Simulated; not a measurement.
# Sn2Rb4Au7, r2SCAN: a self-consistent calculation at fixed positions

Program: an electronic-structure code (development build), plane waves with its own PAW datasets. The cell matches entry 7209423 of the Crystallography Open Database, at 1.032 times its volume per atom.

## Input

Lengths are in Å, energies in eV and positions fractional. Keys for the starting density, mixing and convergence are left out.

```yaml
crystal:
  lattice:
    - [6.873527, 0.0, 0.0]
    - [-3.436763, 5.95265, 0.0]
    - [-3.436763, 1.984217, 9.800077]
  atoms:
    - { symbol: Sn, position: [0.4507, 0.5493, 0.3521] }
    - { symbol: Sn, position: [0.5493, 0.4507, 0.6479] }
    - { symbol: Rb, position: [0.8122, 0.1878, 0.4366] }
    - { symbol: Rb, position: [0.1878, 0.8122, 0.5634] }
    - { symbol: Au, position: [0.0, 0.0, 0.0] }
    - { symbol: Au, position: [0.7867, 0.2133, 0.7688] }
    - { symbol: Au, position: [0.7867, 0.8046, 0.7688] }
    - { symbol: Au, position: [0.1954, 0.2133, 0.7688] }
    - { symbol: Au, position: [0.2133, 0.7867, 0.2312] }
    - { symbol: Au, position: [0.8046, 0.7867, 0.2312] }
    - { symbol: Au, position: [0.2133, 0.1954, 0.2312] }
    - { symbol: Rb, position: [0.6848, 0.3152, 0.0544] }
    - { symbol: Rb, position: [0.3152, 0.6848, 0.9456] }
kpoints:
  mp_grid: { grid: [3, 3, 2], shift: [0.5, 0.5, 0.0] }
magnetization:
  spin_polarized: false
scf:
  occupations: { method: cold, width: 0.0498 }
  lower_state_search: "off"
hamiltonian:
  pseudopotentials: { kind: paw }
  xc: r2scan
basis:
  ecutwfc: 500
```

## Result

- Free energy: -117338.8017 eV per cell, -9026.0617 eV per atom (its zero depends on the PAW datasets)
- Energy extrapolated to zero smearing: -117338.8004 eV per cell
- Valence electrons: 197
- k-points at the start of the run: 8
- Spin: not polarised

Electrons near each atom are the smooth valence density's integral over a sphere (radii in Å: Sn 1.40, Rb 1.40, Au 1.40). The spheres may overlap, only waves up to 11 Å⁻¹ are summed, and the values aren't ionic charges.

| Atom | Electrons |
|---|---|
| Sn 1 | 12.37 |
| Sn 2 | 12.37 |
| Rb 3 | 7.45 |
| Rb 4 | 7.45 |
| Au 5 | 17.87 |
| Au 6 | 17.88 |
| Au 7 | 17.88 |
| Au 8 | 17.88 |
| Au 9 | 17.88 |
| Au 10 | 17.88 |
| Au 11 | 17.88 |
| Rb 12 | 7.45 |
| Rb 13 | 7.45 |

Long-wave Fourier components of the smooth valence density, as its integral over the cell times exp(-iG·r), in electrons:

| h k l | d, Å | Re | Im |
|---|---|---|---|
| 0 0 1 | 9.800 | 15.5 | 0.00 |
| 0 1 0 | 5.834 | 20.1 | 0.00 |
| 1 0 0 | 5.834 | 20.1 | 0.00 |
| 1 -1 -1 | 5.834 | 20.1 | 0.00 |
| 0 1 1 | 5.517 | 52.2 | 0.00 |
| 1 0 -1 | 5.517 | 52.2 | 0.00 |
| 1 -1 0 | 5.517 | 52.3 | 0.00 |
| 0 0 2 | 4.900 | -63.7 | 0.00 |
| 1 -1 -2 | 4.626 | -6.21 | 0.00 |
| 0 1 -1 | 4.626 | -6.22 | 0.00 |
| 1 0 1 | 4.626 | -6.22 | 0.00 |
| 1 -1 1 | 4.183 | -1.03 | 0.00 |
| 0 1 2 | 4.183 | -1.02 | 0.00 |
| 1 0 -2 | 4.183 | -1.02 | 0.00 |

This state isn't known to be the ground state.
